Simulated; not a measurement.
# F6Br2Sn4, a composed functional: a self-consistent calculation at fixed positions

Program: an electronic-structure code (development build), plane waves with its own PAW datasets. The cell is a known structure type with other elements put in, at an estimated volume. It was generated, and needn't be a real material.

## Input

Lengths are in Å, energies in eV and positions fractional. Keys for the starting density, mixing and convergence are left out.

```yaml
crystal:
  lattice:
    - [0.0, 4.24302, 0.0]
    - [6.553334, -2.12151, 0.0]
    - [0.0, 0.0, -9.06653]
  atoms:
    - { symbol: F, position: [0.2085, 0.417, 0.462] }
    - { symbol: F, position: [0.7915, 0.583, 0.962] }
    - { symbol: F, position: [0.2085, 0.417, 0.038] }
    - { symbol: F, position: [0.7915, 0.583, 0.538] }
    - { symbol: Br, position: [0.0167, 0.0334, 0.75] }
    - { symbol: Br, position: [0.9833, 0.9666, 0.25] }
    - { symbol: F, position: [0.2887, 0.5774, 0.75] }
    - { symbol: F, position: [0.7113, 0.4226, 0.25] }
    - { symbol: Sn, position: [0.362, 0.724, 0.5641] }
    - { symbol: Sn, position: [0.638, 0.276, 0.0641] }
    - { symbol: Sn, position: [0.362, 0.724, 0.9359] }
    - { symbol: Sn, position: [0.638, 0.276, 0.4359] }
kpoints:
  mp_grid: { grid: [5, 3, 2], shift: [0.0, 0.0, 0.0] }
magnetization:
  spin_polarized: false
scf:
  occupations: { method: methfessel_paxton, width: 0.0559 }
  lower_state_search: "off"
hamiltonian:
  pseudopotentials: { kind: paw }
  xc:
    exchange: { pbe: { weight: 1.0, kappa: 0.475, mu: 0.1085 } }
    correlation: lda
basis:
  ecutwfc: 420
```

## Result

- Free energy: -34279.5225 eV per cell, -2856.6269 eV per atom (its zero depends on the PAW datasets)
- Energy extrapolated to zero smearing: -34279.5225 eV per cell
- Valence electrons: 112
- k-points at the start of the run: 16
- Spin: not polarised

Electrons near each atom are the smooth valence density's integral over a sphere (radii in Å: F 0.96, Br 1.40, Sn 1.40). The spheres may overlap, only waves up to 11 Å⁻¹ are summed, and the values aren't ionic charges.

| Atom | Electrons |
|---|---|
| F 1 | 6.72 |
| F 2 | 6.72 |
| F 3 | 6.72 |
| F 4 | 6.72 |
| Br 5 | 6.04 |
| Br 6 | 6.04 |
| F 7 | 6.83 |
| F 8 | 6.83 |
| Sn 9 | 12.25 |
| Sn 10 | 12.25 |
| Sn 11 | 12.25 |
| Sn 12 | 12.25 |

Long-wave Fourier components of the smooth valence density, as the integral over the cell of the density times exp(-iG·r), in electrons:

| h k l | d, Å | Re | Im |
|---|---|---|---|
| 0 1 0 | 6.553 | -30.9 | 0.00 |
| 0 1 1 | 5.311 | -24.1 | 0.00 |
| 0 1 -1 | 5.311 | 24.1 | 0.00 |
| 0 0 2 | 4.533 | 29.4 | 0.00 |
| 1 0 0 | 4.037 | -13.6 | 0.00 |
| 1 -1 0 | 4.037 | -13.6 | 0.00 |
| 0 1 2 | 3.728 | -19.8 | 0.00 |
| 0 1 -2 | 3.728 | -19.8 | 0.00 |
| 1 0 1 | 3.688 | 18.0 | 0.00 |
| 1 0 -1 | 3.688 | -18.0 | 0.00 |
| 1 -1 1 | 3.688 | -18.0 | 0.00 |
| 1 -1 -1 | 3.688 | 18.0 | 0.00 |
| 0 2 0 | 3.277 | -8.80 | 0.00 |
| 0 2 1 | 3.082 | 20.1 | 0.00 |

This state isn't known to be the ground state.
